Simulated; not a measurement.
# F12Ge2Na2, a composed functional: a self-consistent calculation at fixed positions

Program: an electronic-structure code (development build), plane waves with its own PAW datasets. The cell is a known structure type with other elements put in, at an estimated volume, with no exact symmetry. It was generated, and needn't be a real material.

## Input

Lengths are in Å, energies in eV and positions fractional. Keys for the starting density, mixing and convergence are left out.

```yaml
crystal:
  lattice:
    - [5.12777975, -0.13070005, -0.07937402]
    - [-0.13070005, 5.0078431, 0.02684251]
    - [-0.13305904, 0.04499774, 8.64534585]
  atoms:
    - { symbol: F, position: [0.268115, 0.330232, 0.140364] }
    - { symbol: F, position: [0.624103, 0.22446, 0.628351] }
    - { symbol: F, position: [0.770779, 0.702359, 0.148458] }
    - { symbol: F, position: [0.333426, 0.747619, 0.62551] }
    - { symbol: F, position: [0.80221, 0.668096, 0.828315] }
    - { symbol: F, position: [0.359439, 0.755792, 0.319775] }
    - { symbol: F, position: [0.237854, 0.318067, 0.841436] }
    - { symbol: F, position: [0.650183, 0.228493, 0.363058] }
    - { symbol: Ge, position: [0.024489, 0.513359, 0.999203] }
    - { symbol: Ge, position: [0.509159, 0.030949, 0.502049] }
    - { symbol: Na, position: [0.98795, 0.012204, 0.252349] }
    - { symbol: Na, position: [0.050579, 0.018458, 0.762763] }
    - { symbol: F, position: [0.802766, 0.205087, 0.997379] }
    - { symbol: F, position: [0.799801, 0.771876, 0.522185] }
    - { symbol: F, position: [0.197472, 0.796892, 0.978615] }
    - { symbol: F, position: [0.229842, 0.214989, 0.509353] }
kpoints:
  mp_grid: { grid: [4, 4, 2], shift: [0.5, 0.0, 0.0] }
magnetization:
  spin_polarized: false
scf:
  occupations: { method: fermi_dirac, width: 0.0319 }
  lower_state_search: "off"
hamiltonian:
  pseudopotentials: { kind: paw }
  xc: { exchange: { rpw86: 0.75, pbe: 0.25 }, correlation: pbe }
basis:
  ecutwfc: 420
```

## Result

- Free energy: -21382.0237 eV per cell, -1336.3765 eV per atom (its zero depends on the PAW datasets)
- Energy extrapolated to zero smearing: -21381.9659 eV per cell
- Valence electrons: 130
- k-points at the start of the run: 16
- Spin: not polarised

Electrons near each atom are the smooth valence density's integral over a sphere (radii in Å: F 0.96, Ge 1.40, Na 1.40). The spheres may overlap, only waves up to 11 Å⁻¹ are summed, and the values aren't ionic charges.

| Atom | Electrons |
|---|---|
| F 1 | 6.59 |
| F 2 | 6.91 |
| F 3 | 6.57 |
| F 4 | 6.57 |
| F 5 | 6.58 |
| F 6 | 6.50 |
| F 7 | 6.62 |
| F 8 | 6.76 |
| Ge 9 | 14.11 |
| Ge 10 | 15.73 |
| Na 11 | 8.41 |
| Na 12 | 8.77 |
| F 13 | 6.64 |
| F 14 | 6.55 |
| F 15 | 6.81 |
| F 16 | 6.73 |

Long-wave Fourier components of the smooth valence density, as its integral over the cell times exp(-iG·r), in electrons:

| h k l | d, Å | Re | Im |
|---|---|---|---|
| 0 0 1 | 8.642 | -0.98 | 2.02 |
| 1 0 0 | 5.121 | 8.88 | -4.32 |
| 0 1 0 | 5.003 | 12.3 | -2.39 |
| 1 0 -1 | 4.465 | 31.0 | -6.71 |
| 1 0 1 | 4.348 | 37.7 | -0.29 |
| 0 1 1 | 4.347 | -26.4 | 2.95 |
| 0 0 2 | 4.321 | 17.3 | -2.04 |
| 0 1 -1 | 4.312 | -27.6 | 4.49 |
| 1 -1 0 | 3.674 | -4.08 | -4.19 |
| 1 1 0 | 3.490 | -9.83 | 7.87 |
| 1 -1 -1 | 3.417 | -2.94 | 2.91 |
| 1 0 -2 | 3.353 | -6.64 | -3.11 |
| 1 -1 1 | 3.347 | 8.43 | 4.06 |
| 0 1 2 | 3.285 | -3.46 | -3.01 |

This state isn't known to be the ground state.
